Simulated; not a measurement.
# PdPtF6, PBE +U with spin-orbit coupling: a self-consistent calculation at fixed positions

Program: an electronic-structure code (development build), plane waves with its own PAW datasets. The cell is strained, with displaced atoms. It was generated, and needn't be a real material.

## Input

Lengths are in Å, energies in eV and positions fractional. Keys for the starting density, mixing and convergence are left out.

```yaml
crystal:
  lattice:
    - [5.02675, -0.000418, 0.001505]
    - [-2.513737, 4.352229, -0.000876]
    - [0.001667, -2.901478, 4.761994]
  atoms:
    - { symbol: Pd, position: [0.001585, 0.003742, 0.984615], spin: 1, spin_axis: [1.0, -8.0e-05, 0.0003] }
    - { symbol: Pt, position: [0.466965, 0.972252, 0.479134] }
    - { symbol: F, position: [0.276663, 0.168185, 0.734516] }
    - { symbol: F, position: [0.57438, 0.840066, 0.728889] }
    - { symbol: F, position: [0.891022, 0.469133, 0.751718] }
    - { symbol: F, position: [0.730825, 0.847476, 0.283722] }
    - { symbol: F, position: [0.442009, 0.166161, 0.258842] }
    - { symbol: F, position: [0.105578, 0.547778, 0.251921] }
kpoints:
  mp_grid: { grid: [4, 5, 4], shift: [0.5, 0.5, 0.0] }
magnetization:
  noncollinear: true
  spin_orbit: true
scf:
  occupations: { method: cold, width: 0.1154 }
hamiltonian:
  pseudopotentials: { kind: paw_fr }
  xc: pbe
  hubbard:
    projectors: all-electron-ortho-atomic
    sites: [{ species: Pd, l: d, u_eff: 3.3 }]
basis:
  ecutwfc: 420
```

## Result

- Free energy: -24374.6858 eV per cell, -3046.8357 eV per atom (its zero depends on the PAW datasets)
- Energy extrapolated to zero smearing: -24374.6858 eV per cell
- Valence electrons: 78
- k-points at the start of the run: 80
- Spin: spinor wavefunctions
- Total spin moment of the cell: about (1.9, 0.0, 0.0) μB

Electrons near each atom are the smooth valence density's integral over a sphere (radii in Å: Pd 1.40, Pt 1.40, F 0.96). The spheres may overlap, only waves up to 11 Å⁻¹ are summed, and the values aren't ionic charges. The spin moments are the program's own, under a smooth weight round each atom that overlaps its neighbours', so an atom can show some of a neighbour's spin and they needn't add up to the total.

| Atom | Electrons | Spin moment (x, y, z), μB |
|---|---|---|
| Pd 1 | 16.85 | 1.34, 0.01, 0.01 |
| Pt 2 | 17.91 | 0.08, -0.03, 0.00 |
| F 3 | 6.75 | 0.12, 0.00, 0.00 |
| F 4 | 6.71 | 0.11, 0.00, 0.00 |
| F 5 | 6.67 | 0.12, 0.00, 0.00 |
| F 6 | 6.73 | 0.08, -0.01, 0.00 |
| F 7 | 6.71 | 0.10, 0.00, 0.00 |
| F 8 | 6.83 | 0.10, -0.01, 0.00 |

Eigenvalues of the Hubbard occupation matrices (spin and orbital together):

- Pd 1 4d: 0.24 0.25 0.97 0.98 0.99 0.99 0.99 0.99 0.99 0.99

Long-wave Fourier components of the smooth valence density, as the integral over the cell of the density times exp(-iG·r), in electrons:

| h k l | d, Å | Re | Im |
|---|---|---|---|
| 0 0 1 | 4.762 | -2.56 | -0.30 |
| 1 0 0 | 4.164 | -2.45 | -2.08 |
| 1 -1 0 | 4.164 | -2.76 | -0.68 |
| 0 1 -1 | 4.163 | -3.87 | -2.72 |
| 1 -1 1 | 3.718 | 24.8 | 3.40 |
| 0 1 0 | 3.716 | 26.2 | 2.01 |
| 1 0 -1 | 3.716 | 27.2 | -1.22 |
| 1 0 1 | 2.762 | 20.5 | 3.41 |
| 0 1 -2 | 2.761 | 20.7 | -2.98 |
| 1 -1 -1 | 2.760 | 18.6 | -3.55 |
| 2 -1 0 | 2.513 | 4.05 | 2.04 |
| 1 -2 1 | 2.513 | 5.87 | 0.81 |
| 1 1 -1 | 2.513 | 3.34 | 1.71 |
| 1 -1 2 | 2.389 | 4.07 | 0.69 |

This state isn't known to be the ground state.
